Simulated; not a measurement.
# Bi2Ag2Eu2, PBE: a self-consistent calculation at fixed positions

Program: an electronic-structure code (development build), plane waves with its own PAW datasets. The cell is strained, with displaced atoms. It was generated, and needn't be a real material.

## Input

Lengths are in Å, energies in eV and positions fractional. Keys for the starting density, mixing and convergence are left out.

```yaml
crystal:
  lattice:
    - [4.9088, -0.011162, 0.007308]
    - [-2.464066, 4.253427, -0.00515]
    - [0.012197, -0.002882, 8.191902]
  atoms:
    - { symbol: Bi, position: [0.265812, 0.568276, 0.237522] }
    - { symbol: Bi, position: [0.663967, 0.325633, 0.761452] }
    - { symbol: Ag, position: [0.270352, 0.561061, 0.754289] }
    - { symbol: Ag, position: [0.684027, 0.335705, 0.234698] }
    - { symbol: Eu, position: [0.942813, 0.982756, 0.001299] }
    - { symbol: Eu, position: [0.037497, 0.036157, 0.479291] }
kpoints:
  mp_grid: { grid: [4, 4, 3], shift: [0.5, 0.0, 0.0] }
magnetization:
  spin_polarized: false
scf:
  occupations: { method: fermi_dirac }
  lower_state_search: "off"
hamiltonian:
  pseudopotentials: { kind: paw }
  xc: pbe
basis:
  ecutwfc: 420
```

## Result

- Free energy: -57495.7028 eV per cell, -9582.6171 eV per atom (its zero depends on the PAW datasets)
- Energy extrapolated to zero smearing: -57494.7896 eV per cell
- Valence electrons: 102
- k-points at the start of the run: 24
- Spin: not polarised

Electrons near each atom are the smooth valence density's integral over a sphere (radii in Å: Bi 1.40, Ag 1.40, Eu 1.40). The spheres may overlap, only waves up to 11 Å⁻¹ are summed, and the values aren't ionic charges.

| Atom | Electrons |
|---|---|
| Bi 1 | 13.09 |
| Bi 2 | 13.00 |
| Ag 3 | 18.15 |
| Ag 4 | 18.19 |
| Eu 5 | 14.74 |
| Eu 6 | 14.72 |

Long-wave Fourier components of the smooth valence density, as its integral over the cell times exp(-iG·r), in electrons:

| h k l | d, Å | Re | Im |
|---|---|---|---|
| 0 0 1 | 8.192 | 4.38 | -2.05 |
| 1 -1 0 | 4.259 | 2.39 | 6.38 |
| 0 1 0 | 4.248 | -12.4 | -14.0 |
| 1 0 0 | 4.242 | 8.80 | -1.22 |
| 0 0 2 | 4.096 | -26.7 | 0.71 |
| 1 -1 1 | 3.783 | -10.0 | 3.44 |
| 1 -1 -1 | 3.774 | 6.43 | 1.21 |
| 0 1 -1 | 3.772 | 3.66 | 5.65 |
| 1 0 1 | 3.770 | 7.79 | 5.79 |
| 0 1 1 | 3.770 | -7.15 | -0.73 |
| 1 0 -1 | 3.763 | -10.5 | 9.08 |
| 1 -1 2 | 2.956 | 34.7 | 2.80 |
| 1 0 2 | 2.950 | 30.3 | 6.07 |
| 0 1 -2 | 2.950 | 46.8 | 5.04 |

This state isn't known to be the ground state.
